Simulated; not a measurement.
# Cr12Cl24, a composed functional +U: a self-consistent calculation at fixed positions

Program: an electronic-structure code (development build), plane waves with its own PAW datasets. The cell is a slab in vacuum. It was generated, and needn't be a real material.

## Input

Lengths are in Å, energies in eV and positions fractional. Keys for the starting density, mixing and convergence are left out.

```yaml
crystal:
  lattice:
    - [6.05965, 0.0, 0.0]
    - [0.008509, 6.609577, 0.0]
    - [0.0, 0.0, 36.37742274]
  atoms:
    - { symbol: Cr, position: [0.00035, 0.002169, 0.28111009] }
    - { symbol: Cr, position: [0.996989, 0.010512, 0.37888448] }
    - { symbol: Cr, position: [0.001998, 0.01398, 0.47543193] }
    - { symbol: Cr, position: [0.01036, 0.010782, 0.57329842] }
    - { symbol: Cr, position: [0.000545, 0.009952, 0.66811845] }
    - { symbol: Cr, position: [0.006899, 0.022044, 0.76480841] }
    - { symbol: Cr, position: [0.501643, 0.499044, 0.23400203] }
    - { symbol: Cr, position: [0.505011, 0.505948, 0.32980221] }
    - { symbol: Cr, position: [0.497288, 0.50479, 0.42899034] }
    - { symbol: Cr, position: [0.510526, 0.512177, 0.52308742] }
    - { symbol: Cr, position: [0.510897, 0.522744, 0.62150828] }
    - { symbol: Cr, position: [0.492362, 0.517682, 0.7177742] }
    - { symbol: Cl, position: [0.277337, 0.360371, 0.2819069] }
    - { symbol: Cl, position: [0.283622, 0.359746, 0.37801294] }
    - { symbol: Cl, position: [0.284673, 0.367144, 0.47396344] }
    - { symbol: Cl, position: [0.287479, 0.378678, 0.57306294] }
    - { symbol: Cl, position: [0.286051, 0.378161, 0.66954088] }
    - { symbol: Cl, position: [0.293847, 0.375315, 0.76633859] }
    - { symbol: Cl, position: [0.723992, 0.645705, 0.28131082] }
    - { symbol: Cl, position: [0.715346, 0.641531, 0.37823626] }
    - { symbol: Cl, position: [0.733489, 0.647, 0.47579775] }
    - { symbol: Cl, position: [0.726271, 0.647741, 0.57153276] }
    - { symbol: Cl, position: [0.72844, 0.656246, 0.66949917] }
    - { symbol: Cl, position: [0.740751, 0.654262, 0.7648588] }
    - { symbol: Cl, position: [0.771929, 0.144143, 0.23366141] }
    - { symbol: Cl, position: [0.778482, 0.145053, 0.33027404] }
    - { symbol: Cl, position: [0.783522, 0.144032, 0.42763829] }
    - { symbol: Cl, position: [0.791419, 0.146723, 0.52381645] }
    - { symbol: Cl, position: [0.786722, 0.150455, 0.62161168] }
    - { symbol: Cl, position: [0.787427, 0.156917, 0.71920098] }
    - { symbol: Cl, position: [0.219558, 0.859553, 0.23423751] }
    - { symbol: Cl, position: [0.218922, 0.866928, 0.33059728] }
    - { symbol: Cl, position: [0.22253, 0.871644, 0.42780338] }
    - { symbol: Cl, position: [0.223161, 0.873759, 0.52474968] }
    - { symbol: Cl, position: [0.226407, 0.876026, 0.62161603] }
    - { symbol: Cl, position: [0.230628, 0.875114, 0.71860403] }
kpoints:
  mp_grid: { grid: [3, 3, 1], shift: [0.5, 0.0, 0.0] }
magnetization:
  spin_polarized: false
scf:
  occupations: { method: fermi_dirac }
  lower_state_search: "off"
hamiltonian:
  pseudopotentials: { kind: paw }
  xc: { exchange: r2scan, correlation: pbe }
  hubbard:
    projectors: all-electron-ortho-atomic
    sites: [{ species: Cr, l: d, u_eff: 2.98 }]
efield:
  axis: 3
  dipole_correction: true
  amplitude: -0.016
basis:
  ecutwfc: 500
```

## Result

- Free energy: -66591.5130 eV per cell, -1849.7643 eV per atom (its zero depends on the PAW datasets)
- Energy extrapolated to zero smearing: -66591.5126 eV per cell
- Valence electrons: 336
- k-points at the start of the run: 5
- Spin: not polarised

Electrons near each atom are the smooth valence density's integral over a sphere (radii in Å: Cr 1.40, Cl 1.28). The spheres may overlap, only waves up to 11 Å⁻¹ are summed, and the values aren't ionic charges.

| Atom | Electrons |
|---|---|
| Cr 1 | 12.94 |
| Cr 2 | 12.95 |
| Cr 3 | 13.01 |
| Cr 4 | 12.97 |
| Cr 5 | 12.95 |
| Cr 6 | 12.69 |
| Cr 7 | 12.61 |
| Cr 8 | 12.95 |
| Cr 9 | 12.96 |
| Cr 10 | 12.93 |
| Cr 11 | 12.95 |
| Cr 12 | 12.96 |
| Cl 13 | 6.30 |
| Cl 14 | 6.30 |
| Cl 15 | 6.34 |
| Cl 16 | 6.30 |
| Cl 17 | 6.33 |
| Cl 18 | 6.26 |
| Cl 19 | 6.30 |
| Cl 20 | 6.32 |
| Cl 21 | 6.32 |
| Cl 22 | 6.32 |
| Cl 23 | 6.32 |
| Cl 24 | 6.23 |
| Cl 25 | 6.24 |
| Cl 26 | 6.31 |
| Cl 27 | 6.34 |
| Cl 28 | 6.33 |
| Cl 29 | 6.33 |
| Cl 30 | 6.31 |
| Cl 31 | 6.25 |
| Cl 32 | 6.31 |
| Cl 33 | 6.32 |
| Cl 34 | 6.32 |
| Cl 35 | 6.34 |
| Cl 36 | 6.30 |

Eigenvalues of the Hubbard occupation matrices (for one spin):

- Cr 1 3d: 0.05 0.08 0.19 0.98 0.99
- Cr 2 3d: 0.04 0.08 0.19 0.99 0.99
- Cr 3 3d: 0.04 0.08 0.20 0.98 0.99
- Cr 4 3d: 0.04 0.08 0.19 0.99 0.99
- Cr 5 3d: 0.04 0.08 0.19 0.98 0.99
- Cr 6 3d: 0.04 0.10 0.12 0.99 0.99
- Cr 7 3d: 0.04 0.10 0.10 0.99 0.99
- Cr 8 3d: 0.04 0.08 0.19 0.98 0.99
- Cr 9 3d: 0.04 0.08 0.19 0.98 0.99
- Cr 10 3d: 0.04 0.08 0.19 0.99 0.99
- Cr 11 3d: 0.04 0.08 0.19 0.98 0.99
- Cr 12 3d: 0.05 0.08 0.19 0.98 0.99

Long-wave Fourier components of the smooth valence density, as the integral over the cell of the density times exp(-iG·r), in electrons:

| h k l | d, Å | Re | Im |
|---|---|---|---|
| 0 0 1 | 36.377 | -178 | -0.10 |
| 0 0 2 | 18.189 | -45.2 | -0.40 |
| 0 0 3 | 12.126 | 44.5 | 0.06 |
| 0 0 4 | 9.094 | 40.4 | 1.16 |
| 0 0 5 | 7.276 | -12.1 | -1.64 |
| 0 1 0 | 6.610 | 0.30 | -0.45 |
| 0 1 1 | 6.503 | -1.66 | 3.40 |
| 0 1 -1 | 6.503 | 0.82 | -3.77 |
| 0 1 2 | 6.212 | 2.75 | 1.98 |
| 0 1 -2 | 6.212 | -2.42 | -1.71 |
| 0 0 6 | 6.063 | -31.6 | 1.84 |
| 1 0 0 | 6.060 | 0.57 | 0.27 |
| 1 0 1 | 5.977 | 0.61 | 9.22 |
| 1 0 -1 | 5.977 | -1.75 | -10.4 |

This state isn't known to be the ground state. Spin polarisation was switched off, and a magnetic state may lie much lower.
